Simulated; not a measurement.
# Sb8Ti4, r2SCAN: a self-consistent calculation at fixed positions

Program: an electronic-structure code (development build), plane waves with its own PAW datasets. The cell is a known structure type with other elements put in, at an estimated volume. It was generated, and needn't be a real material.

## Input

Lengths are in Å, energies in eV and positions fractional. Keys for the starting density, mixing and convergence are left out.

```yaml
crystal:
  lattice:
    - [-5.586447, 0.0, 0.0]
    - [2.793223, 0.0, 9.441506]
    - [2.793223, 4.997658, 0.0]
  atoms:
    - { symbol: Sb, position: [0.04615, 0.0923, 0.25] }
    - { symbol: Sb, position: [0.20385, 0.4077, 0.25] }
    - { symbol: Sb, position: [0.95385, 0.9077, 0.75] }
    - { symbol: Sb, position: [0.79615, 0.5923, 0.75] }
    - { symbol: Sb, position: [0.4571, 0.25, 0.9142] }
    - { symbol: Sb, position: [0.7929, 0.25, 0.5858] }
    - { symbol: Sb, position: [0.5429, 0.75, 0.0858] }
    - { symbol: Sb, position: [0.2071, 0.75, 0.4142] }
    - { symbol: Ti, position: [0.49898, 0.99796, 0.25] }
    - { symbol: Ti, position: [0.75102, 0.50204, 0.25] }
    - { symbol: Ti, position: [0.50102, 0.00204, 0.75] }
    - { symbol: Ti, position: [0.24898, 0.49796, 0.75] }
kpoints:
  mp_grid: { grid: [4, 2, 4], shift: [0.0, 0.5, 0.0] }
magnetization:
  spin_polarized: false
scf:
  occupations: { method: cold, width: 0.0912 }
  lower_state_search: "off"
hamiltonian:
  pseudopotentials: { kind: paw }
  xc: r2scan
basis:
  ecutwfc: 500
```

## Result

- Free energy: -62015.2532 eV per cell, -5167.9378 eV per atom (its zero depends on the PAW datasets)
- Energy extrapolated to zero smearing: -62015.2504 eV per cell
- Valence electrons: 168
- k-points at the start of the run: 10
- Spin: not polarised

Electrons near each atom are the smooth valence density's integral over a sphere (radii in Å: Sb 1.40, Ti 1.40). The spheres may overlap, only waves up to 11 Å⁻¹ are summed, and the values aren't ionic charges.

| Atom | Electrons |
|---|---|
| Sb 1 | 13.13 |
| Sb 2 | 13.13 |
| Sb 3 | 13.13 |
| Sb 4 | 13.13 |
| Sb 5 | 13.15 |
| Sb 6 | 13.15 |
| Sb 7 | 13.15 |
| Sb 8 | 13.15 |
| Ti 9 | 10.89 |
| Ti 10 | 10.89 |
| Ti 11 | 10.89 |
| Ti 12 | 10.89 |

Long-wave Fourier components of the smooth valence density, as its integral over the cell times exp(-iG·r), in electrons:

| h k l | d, Å | Re | Im |
|---|---|---|---|
| 1 0 0 | 4.722 | -6.14 | 0.00 |
| 1 0 -1 | 4.722 | -6.14 | 0.00 |
| 1 -1 0 | 4.722 | -6.14 | 0.00 |
| 1 -1 -1 | 4.722 | 6.14 | 0.00 |
| 0 2 0 | 4.721 | 9.95 | 0.00 |
| 0 1 1 | 4.417 | -1.14 | 0.00 |
| 0 1 -1 | 4.417 | 1.14 | 0.00 |
| 1 1 0 | 3.855 | -5.44 | 0.00 |
| 1 1 -1 | 3.855 | 5.44 | 0.00 |
| 1 -2 0 | 3.855 | -5.44 | 0.00 |
| 1 -2 -1 | 3.855 | -5.44 | 0.00 |
| 1 2 0 | 2.986 | 17.9 | 0.00 |
| 1 2 -1 | 2.986 | 17.9 | 0.00 |
| 1 -3 0 | 2.986 | 17.9 | 0.00 |

This state isn't known to be the ground state.
